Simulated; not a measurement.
# Cs2Cd2Cl6, LDA: a self-consistent calculation at fixed positions

Program: an electronic-structure code (development build), plane waves with its own PAW datasets. The cell is strained, with displaced atoms. It was generated, and needn't be a real material.

## Input

Lengths are in Å, energies in eV and positions fractional. Keys for the starting density, mixing and convergence are left out.

```yaml
crystal:
  lattice:
    - [5.301357, -0.034021, -5.388451]
    - [-0.043281, 5.241966, -0.00926]
    - [5.294536, -0.052541, 5.381629]
  atoms:
    - { symbol: Cs, position: [0.996631, 0.991582, 0.002186] }
    - { symbol: Cs, position: [0.538394, 0.003669, 0.485145] }
    - { symbol: Cd, position: [0.019511, 0.548294, 0.564079] }
    - { symbol: Cd, position: [0.491081, 0.540016, 0.006039] }
    - { symbol: Cl, position: [0.23491, 0.502822, 0.76676] }
    - { symbol: Cl, position: [0.735006, 0.481748, 0.281312] }
    - { symbol: Cl, position: [0.000717, 0.017316, 0.503319] }
    - { symbol: Cl, position: [0.487829, 0.982006, 0.036381] }
    - { symbol: Cl, position: [0.25912, 0.509792, 0.24683] }
    - { symbol: Cl, position: [0.754007, 0.479735, 0.731152] }
kpoints:
  mp_grid: { grid: [3, 4, 3], shift: [0.0, 0.0, 0.0] }
magnetization:
  spin_polarized: false
scf:
  occupations: { method: fermi_dirac }
  lower_state_search: "off"
hamiltonian:
  pseudopotentials: { kind: paw }
  xc: lda
basis:
  ecutwfc: 420
```

## Result

- Free energy: -33523.5310 eV per cell, -3352.3531 eV per atom (its zero depends on the PAW datasets)
- Energy extrapolated to zero smearing: -33523.5310 eV per cell
- Valence electrons: 100
- k-points at the start of the run: 19
- Spin: not polarised

Electrons near each atom are the smooth valence density's integral over a sphere (radii in Å: Cs 1.40, Cd 1.40, Cl 1.28). The spheres may overlap, only waves up to 11 Å⁻¹ are summed, and the values aren't ionic charges.

| Atom | Electrons |
|---|---|
| Cs 1 | 6.66 |
| Cs 2 | 6.67 |
| Cd 3 | 18.80 |
| Cd 4 | 18.65 |
| Cl 5 | 6.30 |
| Cl 6 | 6.14 |
| Cl 7 | 6.18 |
| Cl 8 | 6.23 |
| Cl 9 | 6.16 |
| Cl 10 | 6.20 |

Long-wave Fourier components of the smooth valence density, as its integral over the cell times exp(-iG·r), in electrons:

| h k l | d, Å | Re | Im |
|---|---|---|---|
| 1 0 0 | 7.558 | -0.09 | -1.86 |
| 0 0 1 | 7.548 | 0.07 | 4.34 |
| 1 0 -1 | 5.385 | -32.6 | -14.1 |
| 1 0 1 | 5.297 | -31.2 | 7.51 |
| 0 1 0 | 5.241 | -32.2 | 8.67 |
| 0 1 -1 | 4.334 | 0.65 | 8.25 |
| 1 -1 0 | 4.326 | -1.88 | 3.65 |
| 1 1 0 | 4.288 | 3.13 | 3.70 |
| 0 1 1 | 4.277 | -1.95 | -5.62 |
| 2 0 0 | 3.779 | 29.0 | -4.15 |
| 0 0 2 | 3.774 | 25.1 | -12.2 |
| 1 1 -1 | 3.763 | 29.3 | -1.99 |
| 1 -1 1 | 3.757 | 29.1 | 1.71 |
| 1 -1 -1 | 3.749 | 26.2 | 13.8 |

This state isn't known to be the ground state.
